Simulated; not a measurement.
# Ni2MnSb, a composed functional: a self-consistent calculation at fixed positions

Program: an electronic-structure code (development build), plane waves with its own PAW datasets. The cell is strained, with displaced atoms. It was generated, and needn't be a real material.

## Input

Lengths are in Å, energies in eV and positions fractional. Keys for the starting density, mixing and convergence are left out.

```yaml
crystal:
  lattice:
    - [0.000307, 3.053862, 3.052902]
    - [3.052683, 0.00011, 3.053099]
    - [3.052961, 3.054337, -0.000168]
  atoms:
    - { symbol: Ni, position: [0.288347, 0.24683, 0.254387], spin: 2.0 }
    - { symbol: Ni, position: [0.766922, 0.750398, 0.706269], spin: 2.0 }
    - { symbol: Mn, position: [0.942009, 0.015028, 0.050108], spin: 4.5 }
    - { symbol: Sb, position: [0.487701, 0.523644, 0.513458], spin: 0.0 }
kpoints:
  mp_grid: { grid: [3, 3, 3], shift: [0, 0, 0] }
magnetization:
  spin_polarized: true
scf:
  occupations: { method: methfessel_paxton, width: 0.0435 }
  lower_state_search: full
hamiltonian:
  pseudopotentials: { kind: paw }
  xc:
    exchange: hjs_pbesol
    correlation: pbesol
    exx: { coeff: 0.331, omega: 0.17 }
basis:
  ecutwfc: 420
```

## Result

The hybrid ran on the mesh above. Its free energy and density were then corrected to a 5×5×5 mesh, by adding the change that a PBEsol run showed between the two meshes.

- Free energy: -21952.9173 eV per cell, -5488.2293 eV per atom (its zero depends on the PAW datasets)
- Valence electrons: 66
- Spin: collinear
- Total spin moment of the cell: about 4.0 μB

Electrons near each atom are the smooth valence density's integral over a sphere (radii in Å: Ni 1.38, Mn 1.40, Sb 1.40). The spheres may overlap, only waves up to 11 Å⁻¹ are summed, and the values aren't ionic charges. The spin moments are the program's own, from other spheres that don't overlap.

| Atom | Electrons | Spin moment, μB |
|---|---|---|
| Ni 1 | 17.91 | 0.17 |
| Ni 2 | 17.92 | 0.18 |
| Mn 3 | 14.29 | 4.05 |
| Sb 4 | 13.34 | -0.04 |

Long-wave Fourier components of the smooth valence density, as the integral over the cell of the density times exp(-iG·r), in electrons:

| h k l | d, Å | Re | Im |
|---|---|---|---|
| 0 0 1 | 3.526 | -3.67 | -3.23 |
| 1 1 1 | 3.526 | 7.48 | 0.80 |
| 0 1 0 | 3.526 | 1.67 | 0.42 |
| 1 0 0 | 3.525 | -1.40 | 3.62 |
| 1 0 1 | 3.054 | -7.61 | 1.82 |
| 1 1 0 | 3.053 | -8.28 | 6.75 |
| 0 1 1 | 3.053 | -8.89 | -9.96 |
| 0 1 -1 | 2.159 | 36.3 | -1.19 |
| 1 1 2 | 2.159 | 34.7 | -2.62 |
| 2 1 1 | 2.159 | 35.1 | -2.57 |
| 1 -1 0 | 2.159 | 35.5 | 0.92 |
| 1 2 1 | 2.159 | 36.1 | -3.73 |
| 1 0 -1 | 2.159 | 33.9 | -0.49 |
| 1 0 2 | 1.842 | 8.52 | -0.80 |

This state isn't known to be the ground state. The atoms' spin moments are those before the correction to the finer mesh.
